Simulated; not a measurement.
# Cu2Te2, r2SCAN: a self-consistent calculation at fixed positions

Program: an electronic-structure code (development build), plane waves with its own PAW datasets. The cell is a known structure type with other elements put in, at an estimated volume. It was generated, and needn't be a real material.

## Input

Lengths are in Å, energies in eV and positions fractional. Keys for the starting density, mixing and convergence are left out.

```yaml
crystal:
  lattice:
    - [2.92376133, 2.92376133, 0.0]
    - [-2.92376133, 2.92376133, 0.0]
    - [0.0, 0.0, 5.84752266]
  atoms:
    - { symbol: Cu, position: [0.0, 0.0, 0.0], spin: 1.0 }
    - { symbol: Cu, position: [0.5, 0.5, 0.5], spin: 1.0 }
    - { symbol: Te, position: [0.0, 0.0, 0.5] }
    - { symbol: Te, position: [0.5, 0.5, 0.0] }
kpoints:
  mp_grid: { grid: [4, 4, 3], shift: [0.5, 0.5, 0.0] }
magnetization:
  spin_polarized: true
scf:
  occupations: { method: fermi_dirac, width: 0.0965 }
hamiltonian:
  pseudopotentials: { kind: paw }
  xc: r2scan
basis:
  ecutwfc: 500
```

## Result

- Free energy: -27251.3399 eV per cell, -6812.8350 eV per atom (its zero depends on the PAW datasets)
- Energy extrapolated to zero smearing: -27251.2908 eV per cell
- Valence electrons: 70
- k-points at the start of the run: 6
- Spin: collinear, with every site's spin moment under 0.01 μB

Electrons near each atom are the smooth valence density's integral over a sphere (radii in Å: Cu 1.40, Te 1.40). The spheres may overlap, only waves up to 11 Å⁻¹ are summed, and the values aren't ionic charges.

| Atom | Electrons |
|---|---|
| Cu 1 | 18.14 |
| Cu 2 | 18.14 |
| Te 3 | 14.03 |
| Te 4 | 14.03 |

Long-wave Fourier components of the smooth valence density, as the integral over the cell of the density times exp(-iG·r), in electrons:

| h k l | d, Å | Re | Im |
|---|---|---|---|
| 0 1 1 | 3.376 | 9.93 | 0.00 |
| 0 1 -1 | 3.376 | 9.93 | 0.00 |
| 1 0 1 | 3.376 | 9.93 | 0.00 |
| 1 0 -1 | 3.376 | 9.93 | 0.00 |
| 0 0 2 | 2.924 | 47.0 | 0.00 |
| 1 1 0 | 2.924 | 47.0 | 0.00 |
| 1 -1 0 | 2.924 | 47.0 | 0.00 |
| 0 2 0 | 2.067 | 35.9 | 0.00 |
| 1 1 2 | 2.067 | 35.9 | 0.00 |
| 1 1 -2 | 2.067 | 35.9 | 0.00 |
| 1 -1 2 | 2.067 | 35.9 | 0.00 |
| 1 -1 -2 | 2.067 | 35.9 | 0.00 |
| 2 0 0 | 2.067 | 35.9 | 0.00 |
| 1 2 1 | 1.763 | 10.6 | 0.00 |

This state isn't known to be the ground state.
